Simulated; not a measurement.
# Ge4Tm2, a composed functional: a self-consistent calculation at fixed positions

Program: an electronic-structure code (development build), plane waves with its own PAW datasets. The cell is a known structure type with other elements put in, then strained and with its atoms displaced. It was generated, and needn't be a real material.

## Input

Lengths are in Å, energies in eV and positions fractional. Keys for the starting density, mixing and convergence are left out.

```yaml
crystal:
  lattice:
    - [3.96626, 0.021774, 0.042013]
    - [1.940105, -7.669798, -0.023019]
    - [-0.041694, -0.022112, -4.004503]
  atoms:
    - { symbol: Ge, position: [0.796378, 0.487338, 0.755705] }
    - { symbol: Ge, position: [0.233235, 0.481, 0.243087] }
    - { symbol: Tm, position: [0.083388, 0.796883, 0.740609] }
    - { symbol: Tm, position: [0.876916, 0.22074, 0.284761] }
    - { symbol: Ge, position: [0.455818, 0.12006, 0.730886] }
    - { symbol: Ge, position: [0.584866, 0.875295, 0.270389] }
kpoints:
  mp_grid: { grid: [5, 3, 5], shift: [0.5, 0.5, 0.5] }
magnetization:
  spin_polarized: false
scf:
  occupations: { method: fermi_dirac, width: 0.0139 }
  lower_state_search: standard
hamiltonian:
  pseudopotentials: { kind: paw }
  xc: { exchange: r2scan, correlation: pbe }
basis:
  ecutwfc: 500
```

## Result

- Free energy: -43050.6352 eV per cell, -7175.1059 eV per atom (its zero depends on the PAW datasets)
- Energy extrapolated to zero smearing: -43050.6257 eV per cell
- Valence electrons: 102
- k-points at the start of the run: 38
- Spin: not polarised

Electrons near each atom are the smooth valence density's integral over a sphere (radii in Å: Ge 1.40, Tm 1.40). The spheres may overlap, only waves up to 11 Å⁻¹ are summed, and the values aren't ionic charges.

| Atom | Electrons |
|---|---|
| Ge 1 | 12.90 |
| Ge 2 | 12.91 |
| Tm 3 | 20.91 |
| Tm 4 | 20.99 |
| Ge 5 | 12.97 |
| Ge 6 | 12.99 |

Long-wave Fourier components of the smooth valence density, as the integral over the cell of the density times exp(-iG·r), in electrons:

| h k l | d, Å | Re | Im |
|---|---|---|---|
| 0 1 0 | 7.680 | 2.90 | -2.89 |
| 0 0 1 | 4.004 | -6.93 | 0.38 |
| 1 0 0 | 3.850 | 12.5 | 5.78 |
| 0 2 0 | 3.840 | -9.41 | 7.88 |
| 1 1 0 | 3.829 | 2.47 | 4.18 |
| 0 1 1 | 3.566 | -22.4 | 4.67 |
| 0 1 -1 | 3.534 | 14.9 | 0.43 |
| 1 -1 0 | 3.152 | -23.7 | -0.53 |
| 1 2 0 | 3.119 | -17.5 | 1.14 |
| 1 0 -1 | 2.808 | -7.77 | -5.53 |
| 1 1 -1 | 2.792 | 5.81 | 1.32 |
| 0 2 1 | 2.787 | 10.0 | 2.64 |
| 0 2 -1 | 2.756 | -1.12 | -1.16 |
| 1 1 1 | 2.744 | -8.38 | 0.91 |

This state isn't known to be the ground state. Spin polarisation was switched off, and a magnetic state may lie much lower.
